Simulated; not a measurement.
# SiFe2V, a composed functional +U: a self-consistent calculation at fixed positions

Program: an electronic-structure code (development build), plane waves with its own PAW datasets. The cell is a slab in vacuum. It was generated, and needn't be a real material.

## Input

Lengths are in Å, energies in eV and positions fractional. Keys for the starting density, mixing and convergence are left out.

```yaml
crystal:
  lattice:
    - [4.047173, 0.0, 0.0]
    - [-2.006786, -3.492725, 0.0]
    - [0.0, 0.0, 19.32174245]
  atoms:
    - { symbol: Si, position: [0.359515, 0.601068, 0.48202845] }
    - { symbol: Fe, position: [0.69059, 0.283163, 0.43991892], spin: 4.0 }
    - { symbol: Fe, position: [0.041292, 0.961116, 0.52425873], spin: 4.0 }
    - { symbol: V, position: [0.731266, 0.3285, 0.56008108], spin: 2.0 }
kpoints:
  mp_grid: { grid: [5, 5, 1], shift: [0.5, 0.0, 0.0] }
magnetization:
  spin_polarized: true
scf:
  occupations: { method: fermi_dirac }
hamiltonian:
  pseudopotentials: { kind: paw }
  xc: { exchange: r2scan, correlation: pbesol }
  hubbard:
    projectors: all-electron-ortho-atomic
    sites: [{ species: V, l: d, u_eff: 5.6 }]
efield:
  axis: 3
  dipole_correction: true
basis:
  ecutwfc: 500
```

## Result

- Free energy: -12534.9900 eV per cell, -3133.7475 eV per atom (its zero depends on the PAW datasets)
- Energy extrapolated to zero smearing: -12534.9489 eV per cell
- Valence electrons: 49
- k-points at the start of the run: 13
- Spin: collinear
- Total spin moment of the cell: about 2.4 μB

Electrons near each atom are the smooth valence density's integral over a sphere (radii in Å: Si 1.40, Fe 1.40, V 1.40). The spheres may overlap, only waves up to 11 Å⁻¹ are summed, and the values aren't ionic charges. The spin moments are the program's own, from other spheres that don't overlap.

| Atom | Electrons | Spin moment, μB |
|---|---|---|
| Si 1 | 3.70 | 0.01 |
| Fe 2 | 15.45 | 2.91 |
| Fe 3 | 15.81 | 2.75 |
| V 4 | 12.26 | -2.61 |

Eigenvalues of the Hubbard occupation matrices (spin up; spin down):

- V 4 3d: 0.04 0.04 0.04 0.05 0.05; 0.14 0.78 0.86 0.89 0.92

Long-wave Fourier components of the smooth valence density, as its integral over the cell times exp(-iG·r), in electrons:

| h k l | d, Å | Re | Im |
|---|---|---|---|
| 0 0 1 | 19.322 | -46.2 | 0.86 |
| 0 0 2 | 9.661 | 38.4 | -1.73 |
| 0 0 3 | 6.441 | -27.4 | 2.64 |
| 0 0 4 | 4.830 | 15.3 | -3.68 |
| 0 0 5 | 3.864 | -4.06 | 4.89 |
| 1 0 0 | 3.509 | 5.40 | 16.1 |
| 1 -1 0 | 3.495 | -6.80 | -16.3 |
| 0 1 0 | 3.493 | 3.83 | -16.1 |
| 1 0 1 | 3.453 | -4.49 | -11.5 |
| 1 0 -1 | 3.453 | -6.78 | -17.8 |
| 1 -1 1 | 3.439 | 6.22 | 18.0 |
| 1 -1 -1 | 3.439 | 5.12 | 12.8 |
| 0 1 1 | 3.437 | -5.95 | 15.9 |
| 0 1 -1 | 3.437 | -2.39 | 13.3 |

This state isn't known to be the ground state.
